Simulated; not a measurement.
# Ge2Au4, PBEsol: a self-consistent calculation at fixed positions

Program: an electronic-structure code (development build), plane waves with its own PAW datasets. The cell is a known structure type with other elements put in, at an estimated volume. It was generated, and needn't be a real material.

## Input

Lengths are in Å, energies in eV and positions fractional. Keys for the starting density, mixing and convergence are left out.

```yaml
crystal:
  lattice:
    - [0.0, 3.702722, 3.702722]
    - [3.702722, 0.0, 3.702722]
    - [3.702722, 3.702722, 0.0]
  atoms:
    - { symbol: Ge, position: [0.0, 0.0, 0.0] }
    - { symbol: Ge, position: [0.25, 0.25, 0.25] }
    - { symbol: Au, position: [0.625, 0.625, 0.625] }
    - { symbol: Au, position: [0.125, 0.625, 0.625] }
    - { symbol: Au, position: [0.625, 0.625, 0.125] }
    - { symbol: Au, position: [0.625, 0.125, 0.625] }
kpoints:
  mp_grid: { grid: [4, 4, 4], shift: [0.0, 0.0, 0.0] }
magnetization:
  spin_polarized: false
scf:
  occupations: { method: fermi_dirac }
  lower_state_search: "off"
hamiltonian:
  pseudopotentials: { kind: paw }
  xc: pbesol
basis:
  ecutwfc: 420
```

## Result

- Free energy: -60533.3353 eV per cell, -10088.8892 eV per atom (its zero depends on the PAW datasets)
- Energy extrapolated to zero smearing: -60533.3055 eV per cell
- Valence electrons: 104
- k-points at the start of the run: 8
- Spin: not polarised

Electrons near each atom are the smooth valence density's integral over a sphere (radii in Å: Ge 1.40, Au 1.40). The spheres may overlap, only waves up to 11 Å⁻¹ are summed, and the values aren't ionic charges.

| Atom | Electrons |
|---|---|
| Ge 1 | 12.61 |
| Ge 2 | 12.61 |
| Au 3 | 18.21 |
| Au 4 | 18.21 |
| Au 5 | 18.21 |
| Au 6 | 18.21 |

Long-wave Fourier components of the smooth valence density, as its integral over the cell times exp(-iG·r), in electrons:

| h k l | d, Å | Re | Im |
|---|---|---|---|
| 0 0 1 | 4.276 | -9.58 | 9.58 |
| 0 1 0 | 4.276 | -9.58 | 9.58 |
| 1 0 0 | 4.276 | -9.58 | 9.58 |
| 1 1 1 | 4.276 | -9.58 | -9.58 |
| 0 1 -1 | 2.618 | 17.6 | 0.00 |
| 1 0 -1 | 2.618 | 17.6 | 0.00 |
| 1 1 2 | 2.618 | 17.6 | 0.00 |
| 1 2 1 | 2.618 | 17.6 | 0.00 |
| 1 -1 0 | 2.618 | 17.6 | 0.00 |
| 2 1 1 | 2.618 | 17.6 | 0.00 |
| 0 1 2 | 2.233 | 19.8 | 19.8 |
| 0 2 1 | 2.233 | 19.8 | 19.8 |
| 1 0 2 | 2.233 | 19.8 | 19.8 |
| 1 1 -1 | 2.233 | 19.8 | -19.8 |

This state isn't known to be the ground state.
